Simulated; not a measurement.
# CH4, r2SCAN: a self-consistent calculation at fixed positions

Program: an electronic-structure code (development build), plane waves with its own PAW datasets. The system is an isolated atom, molecule or cluster in a periodic box.

## Input

Lengths are in Å, energies in eV and positions fractional. Keys for the starting density, mixing and convergence are left out.

```yaml
crystal:
  lattice:
    - [10.388277, 0.0, 0.0]
    - [0.0, 10.214384, 0.0]
    - [0.0, 0.0, 10.278384]
  atoms:
    - { symbol: C, position: [0.494056411, 0.509604664, 0.482328606] }
    - { symbol: H, position: [0.465259756, 0.4797864, 0.57632295] }
    - { symbol: H, position: [0.419195147, 0.573668345, 0.442971441] }
    - { symbol: H, position: [0.580804853, 0.568843785, 0.493772466] }
    - { symbol: H, position: [0.514197214, 0.426331655, 0.42367705] }
kpoints:
  mp_grid: { grid: [1, 1, 1], shift: [0.0, 0.0, 0.0] }
magnetization:
  spin_polarized: false
scf:
  occupations: { method: fermi_dirac }
  lower_state_search: "off"
hamiltonian:
  pseudopotentials: { kind: paw }
  xc: r2scan
basis:
  ecutwfc: 500
```

## Result

- Free energy: -316.6514 eV per cell, -63.3303 eV per atom (its zero depends on the PAW datasets)
- Energy extrapolated to zero smearing: -316.6514 eV per cell
- Valence electrons: 8
- k-points at the start of the run: 1
- Spin: not polarised

Electrons near each atom are the smooth valence density's integral over a sphere (radii in Å: C 1.06, H 0.66). The spheres may overlap, only waves up to 11 Å⁻¹ are summed, and the values aren't ionic charges.

| Atom | Electrons |
|---|---|
| C 1 | 4.67 |
| H 2 | 0.92 |
| H 3 | 0.87 |
| H 4 | 0.87 |
| H 5 | 0.91 |

Long-wave Fourier components of the smooth valence density, as its integral over the cell times exp(-iG·r), in electrons:

| h k l | d, Å | Re | Im |
|---|---|---|---|
| 1 0 0 | 10.388 | -7.42 | -0.27 |
| 0 0 1 | 10.278 | -7.38 | -0.80 |
| 0 1 0 | 10.214 | -7.38 | 0.51 |
| 1 0 1 | 7.306 | 6.82 | 0.95 |
| 1 0 -1 | 7.306 | 6.88 | -0.52 |
| 1 1 0 | 7.283 | 6.89 | -0.15 |
| 1 -1 0 | 7.283 | 6.83 | 0.66 |
| 0 1 1 | 7.245 | 6.87 | 0.18 |
| 0 1 -1 | 7.245 | 6.77 | -1.21 |
| 1 1 1 | 5.943 | -6.37 | -0.51 |
| 1 1 -1 | 5.943 | -6.34 | 0.92 |
| 1 -1 1 | 5.943 | -6.27 | -1.19 |
| 1 -1 -1 | 5.943 | -6.37 | -0.06 |
| 2 0 0 | 5.194 | 5.93 | 0.46 |

This state isn't known to be the ground state.
